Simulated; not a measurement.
# As4YSr, a composed functional: a self-consistent calculation at fixed positions

Program: an electronic-structure code (development build), plane waves with its own PAW datasets. The cell is a known structure type with other elements put in, at an estimated volume. It was generated, and needn't be a real material.

## Input

Lengths are in Å, energies in eV and positions fractional. Keys for the starting density, mixing and convergence are left out.

```yaml
crystal:
  lattice:
    - [4.660909, 0.0, 0.0]
    - [-2.330455, 4.036467, 0.0]
    - [0.0, 0.0, 7.419362]
  atoms:
    - { symbol: As, position: [0.6667, 0.3333, 0.22249] }
    - { symbol: As, position: [0.6666, 0.3333, 0.77751] }
    - { symbol: As, position: [0.3333, 0.6667, 0.30839] }
    - { symbol: As, position: [0.3334, 0.6667, 0.69161] }
    - { symbol: "Y", position: [0.0, 0.0, 0.0] }
    - { symbol: Sr, position: [0.0, 0.0, 0.5] }
kpoints:
  mp_grid: { grid: [3, 3, 1], shift: [0, 0, 0] }
magnetization:
  spin_polarized: false
scf:
  occupations: { method: fermi_dirac }
hamiltonian:
  pseudopotentials: { kind: paw }
  xc:
    exchange: pbe
    correlation: pbe
    exx: { coeff: 0.159, omega: 0.169 }
basis:
  ecutwfc: 420
```

## Result

The hybrid ran on the mesh above. Its free energy and density were then corrected to a 5×5×3 mesh, by adding the change that a PBE run showed between the two meshes.

- Free energy: -26825.5875 eV per cell, -4470.9313 eV per atom (its zero depends on the PAW datasets)
- Valence electrons: 81
- k-points at the start of the run: 4
- Spin: not polarised

Electrons near each atom are the smooth valence density's integral over a sphere (radii in Å: As 1.40, Y 1.40, Sr 1.40). The spheres may overlap, only waves up to 11 Å⁻¹ are summed, and the values aren't ionic charges.

| Atom | Electrons |
|---|---|
| As 1 | 13.96 |
| As 2 | 13.96 |
| As 3 | 13.96 |
| As 4 | 13.96 |
| Y 5 | 8.70 |
| Sr 6 | 8.16 |

Long-wave Fourier components of the smooth valence density, as its integral over the cell times exp(-iG·r), in electrons:

| h k l | d, Å | Re | Im |
|---|---|---|---|
| 0 0 1 | 7.419 | -4.32 | 0.00 |
| 0 1 0 | 4.037 | -10.6 | -0.07 |
| 1 0 0 | 4.037 | -10.6 | 0.07 |
| 1 -1 0 | 4.037 | -10.6 | -0.07 |
| 0 0 2 | 3.710 | -26.0 | 0.00 |
| 0 1 1 | 3.546 | 2.66 | -10.1 |
| 0 1 -1 | 3.546 | 2.66 | -10.1 |
| 1 0 1 | 3.546 | 2.66 | 10.1 |
| 1 0 -1 | 3.546 | 2.66 | 10.2 |
| 1 -1 1 | 3.546 | 2.66 | -10.1 |
| 1 -1 -1 | 3.546 | 2.66 | -10.2 |
| 0 1 2 | 2.731 | 24.5 | 3.20 |
| 0 1 -2 | 2.731 | 24.5 | 3.20 |
| 1 0 2 | 2.731 | 24.5 | -3.19 |

This state isn't known to be the ground state.
